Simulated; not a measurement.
# Bi2Cu4Mg2Se8, r2SCAN: a self-consistent calculation at fixed positions

Program: an electronic-structure code (development build), plane waves with its own PAW datasets. The cell is a known structure type with other elements put in, at an estimated volume. It was generated, and needn't be a real material.

## Input

Lengths are in Å, energies in eV and positions fractional. Keys for the starting density, mixing and convergence are left out.

```yaml
crystal:
  lattice:
    - [8.158483, 0.0, 0.0]
    - [0.0, 6.972616, 0.0]
    - [0.0, 0.0, 6.675123]
  atoms:
    - { symbol: Bi, position: [0.0, 0.3233, 0.0018] }
    - { symbol: Bi, position: [0.5, 0.6767, 0.5018] }
    - { symbol: Cu, position: [0.25326, 0.17867, 0.4933] }
    - { symbol: Cu, position: [0.24674, 0.82133, 0.9933] }
    - { symbol: Cu, position: [0.74674, 0.17867, 0.4933] }
    - { symbol: Cu, position: [0.75326, 0.82133, 0.9933] }
    - { symbol: Mg, position: [0.0, 0.6538, 0.505] }
    - { symbol: Mg, position: [0.5, 0.3462, 0.005] }
    - { symbol: Se, position: [0.23096, 0.16073, 0.12308] }
    - { symbol: Se, position: [0.26904, 0.83927, 0.62308] }
    - { symbol: Se, position: [0.76904, 0.16073, 0.12308] }
    - { symbol: Se, position: [0.73096, 0.83927, 0.62308] }
    - { symbol: Se, position: [0.0, 0.30609, 0.65144] }
    - { symbol: Se, position: [0.5, 0.69391, 0.15144] }
    - { symbol: Se, position: [0.0, 0.64227, 0.1092] }
    - { symbol: Se, position: [0.5, 0.35773, 0.6092] }
kpoints:
  mp_grid: { grid: [3, 3, 3], shift: [0.0, 0.5, 0.5] }
magnetization:
  spin_polarized: false
scf:
  occupations: { method: fermi_dirac }
  lower_state_search: "off"
hamiltonian:
  pseudopotentials: { kind: paw }
  xc: r2scan
basis:
  ecutwfc: 500
```

## Result

- Free energy: -99024.1921 eV per cell, -6189.0120 eV per atom (its zero depends on the PAW datasets)
- Energy extrapolated to zero smearing: -99024.0893 eV per cell
- Valence electrons: 254
- k-points at the start of the run: 8
- Spin: not polarised

Electrons near each atom are the smooth valence density's integral over a sphere (radii in Å: Bi 1.40, Cu 1.40, Mg 1.40, Se 1.40). The spheres may overlap, only waves up to 11 Å⁻¹ are summed, and the values aren't ionic charges.

| Atom | Electrons |
|---|---|
| Bi 1 | 13.41 |
| Bi 2 | 13.41 |
| Cu 3 | 18.44 |
| Cu 4 | 18.44 |
| Cu 5 | 18.44 |
| Cu 6 | 18.44 |
| Mg 7 | 8.85 |
| Mg 8 | 8.85 |
| Se 9 | 15.34 |
| Se 10 | 15.34 |
| Se 11 | 15.34 |
| Se 12 | 15.34 |
| Se 13 | 15.37 |
| Se 14 | 15.37 |
| Se 15 | 15.35 |
| Se 16 | 15.35 |

Long-wave Fourier components of the smooth valence density, as its integral over the cell times exp(-iG·r), in electrons:

| h k l | d, Å | Re | Im |
|---|---|---|---|
| 0 1 0 | 6.973 | 12.1 | 0.00 |
| 1 1 0 | 5.301 | 0.00 | -15.8 |
| 1 -1 0 | 5.301 | 0.00 | 15.8 |
| 1 0 1 | 5.166 | 17.7 | 0.72 |
| 1 0 -1 | 5.166 | 17.7 | -0.72 |
| 0 1 1 | 4.822 | -1.17 | 25.6 |
| 0 1 -1 | 4.822 | 1.17 | 25.6 |
| 1 1 1 | 4.151 | -4.52 | 0.52 |
| 1 1 -1 | 4.151 | -4.52 | -0.52 |
| 1 -1 1 | 4.151 | -4.52 | 0.52 |
| 1 -1 -1 | 4.151 | -4.52 | -0.52 |
| 2 0 0 | 4.079 | -27.6 | 0.00 |
| 2 1 0 | 3.521 | -91.7 | 0.00 |
| 2 -1 0 | 3.521 | -91.7 | 0.00 |

This state isn't known to be the ground state.
